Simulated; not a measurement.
# Zr2Se2Ge2, r2SCANh: a self-consistent calculation at fixed positions

Program: an electronic-structure code (development build), plane waves with its own PAW datasets. The cell is a known structure type with other elements put in, at an estimated volume. It was generated, and needn't be a real material.

## Input

Lengths are in Å, energies in eV and positions fractional. Keys for the starting density, mixing and convergence are left out.

```yaml
crystal:
  lattice:
    - [3.727544, 0.0, 0.0]
    - [0.0, 3.727544, 0.0]
    - [0.0, 0.0, 8.243567]
  atoms:
    - { symbol: Zr, position: [0.0, 0.5, 0.276] }
    - { symbol: Zr, position: [0.5, 0.0, 0.724] }
    - { symbol: Se, position: [0.0, 0.5, 0.622] }
    - { symbol: Se, position: [0.5, 0.0, 0.378] }
    - { symbol: Ge, position: [0.0, 0.0, 0.0] }
    - { symbol: Ge, position: [0.5, 0.5, 0.0] }
kpoints:
  mp_grid: { grid: [3, 3, 1], shift: [0, 0, 0] }
magnetization:
  spin_polarized: false
scf:
  occupations: { method: fermi_dirac }
hamiltonian:
  pseudopotentials: { kind: paw }
  xc: r2scanh
basis:
  ecutwfc: 500
```

## Result

The hybrid ran on the mesh above. Its free energy and density were then corrected to a 5×5×3 mesh, by adding the change that an r2SCAN run showed between the two meshes.

- Free energy: -27957.1970 eV per cell, -4659.5328 eV per atom (its zero depends on the PAW datasets)
- Valence electrons: 84
- k-points at the start of the run: 3
- Spin: not polarised

Electrons near each atom are the smooth valence density's integral over a sphere (radii in Å: Zr 1.40, Se 1.40, Ge 1.40). The spheres may overlap, only waves up to 11 Å⁻¹ are summed, and the values aren't ionic charges.

| Atom | Electrons |
|---|---|
| Zr 1 | 9.94 |
| Zr 2 | 9.94 |
| Se 3 | 15.33 |
| Se 4 | 15.33 |
| Ge 5 | 13.19 |
| Ge 6 | 13.19 |

Long-wave Fourier components of the smooth valence density, as its integral over the cell times exp(-iG·r), in electrons:

| h k l | d, Å | Re | Im |
|---|---|---|---|
| 0 0 1 | 8.244 | 1.21 | 0.00 |
| 0 0 2 | 4.122 | 8.52 | 0.00 |
| 0 1 1 | 3.397 | 0.00 | -3.10 |
| 0 1 -1 | 3.397 | 0.00 | 3.10 |
| 1 0 1 | 3.397 | 0.00 | 3.10 |
| 1 0 -1 | 3.397 | 0.00 | -3.10 |
| 0 1 2 | 2.765 | 0.00 | 17.3 |
| 0 1 -2 | 2.765 | 0.00 | -17.3 |
| 1 0 2 | 2.765 | 0.00 | -17.3 |
| 1 0 -2 | 2.765 | 0.00 | 17.3 |
| 0 0 3 | 2.748 | 36.7 | 0.00 |
| 1 1 0 | 2.636 | -11.9 | 0.00 |
| 1 -1 0 | 2.636 | -11.9 | 0.00 |
| 1 1 1 | 2.511 | 32.7 | 0.00 |

This state isn't known to be the ground state.
